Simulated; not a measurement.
# S6Ag2Cl2Bi4, PBE: a self-consistent calculation at fixed positions

Program: an electronic-structure code (development build), plane waves with its own PAW datasets. The cell is disordered. It was generated, and needn't be a real material.

## Input

Lengths are in Å, energies in eV and positions fractional. Keys for the starting density, mixing and convergence are left out.

```yaml
crystal:
  lattice:
    - [7.462487, -0.489396, 0.784855]
    - [-1.554735, 7.142119, -0.132735]
    - [-0.9272, -0.083471, 6.454495]
  atoms:
    - { symbol: S, position: [0.853548, 0.640159, 0.193155] }
    - { symbol: S, position: [0.808635, 0.976175, 0.205824] }
    - { symbol: Ag, position: [0.808143, 0.288223, 0.932355] }
    - { symbol: Ag, position: [0.432217, 0.956409, 0.062642] }
    - { symbol: S, position: [0.420308, 0.20085, 0.709556] }
    - { symbol: S, position: [0.620134, 0.956408, 0.673295] }
    - { symbol: S, position: [0.09424, 0.078179, 0.957041] }
    - { symbol: S, position: [0.162958, 0.344968, 0.545171] }
    - { symbol: Cl, position: [0.477648, 0.39085, 0.056961] }
    - { symbol: Cl, position: [0.180213, 0.583967, 0.223092] }
    - { symbol: Bi, position: [0.525124, 0.599339, 0.445022] }
    - { symbol: Bi, position: [0.771708, 0.301862, 0.438605] }
    - { symbol: Bi, position: [0.88381, 0.713469, 0.756285] }
    - { symbol: Bi, position: [0.151342, 0.950371, 0.420159] }
kpoints:
  mp_grid: { grid: [3, 3, 3], shift: [0.0, 0.5, 0.0] }
magnetization:
  spin_polarized: false
scf:
  occupations: { method: fermi_dirac }
  lower_state_search: "off"
hamiltonian:
  pseudopotentials: { kind: paw }
  xc: pbe
basis:
  ecutwfc: 420
```

## Result

- Free energy: -72335.1331 eV per cell, -5166.7952 eV per atom (its zero depends on the PAW datasets)
- Energy extrapolated to zero smearing: -72335.0099 eV per cell
- Valence electrons: 148
- k-points at the start of the run: 14
- Spin: not polarised

Electrons near each atom are the smooth valence density's integral over a sphere (radii in Å: S 1.32, Ag 1.40, Cl 1.28, Bi 1.40). The spheres may overlap, only waves up to 11 Å⁻¹ are summed, and the values aren't ionic charges.

| Atom | Electrons |
|---|---|
| S 1 | 5.18 |
| S 2 | 5.10 |
| Ag 3 | 17.84 |
| Ag 4 | 17.80 |
| S 5 | 5.08 |
| S 6 | 5.11 |
| S 7 | 4.98 |
| S 8 | 5.08 |
| Cl 9 | 6.16 |
| Cl 10 | 6.17 |
| Bi 11 | 12.63 |
| Bi 12 | 12.66 |
| Bi 13 | 12.69 |
| Bi 14 | 12.60 |

Long-wave Fourier components of the smooth valence density, as its integral over the cell times exp(-iG·r), in electrons:

| h k l | d, Å | Re | Im |
|---|---|---|---|
| 1 0 0 | 7.221 | -3.29 | 18.4 |
| 0 1 0 | 7.025 | 7.19 | -6.64 |
| 0 0 1 | 6.516 | 3.58 | -7.52 |
| 1 -1 0 | 5.920 | -15.9 | -16.6 |
| 1 0 -1 | 4.933 | 8.61 | -2.24 |
| 0 1 -1 | 4.804 | 5.71 | -7.54 |
| 0 1 1 | 4.752 | 19.0 | -9.32 |
| 1 0 1 | 4.748 | -16.8 | 12.0 |
| 1 1 0 | 4.457 | 9.79 | -17.4 |
| 1 -1 -1 | 4.432 | -27.8 | -5.51 |
| 1 -1 1 | 4.334 | -17.6 | 2.59 |
| 1 1 -1 | 3.732 | -5.17 | 12.2 |
| 2 -1 0 | 3.648 | 0.87 | -22.8 |
| 1 1 1 | 3.627 | -17.9 | -12.6 |

This state isn't known to be the ground state.
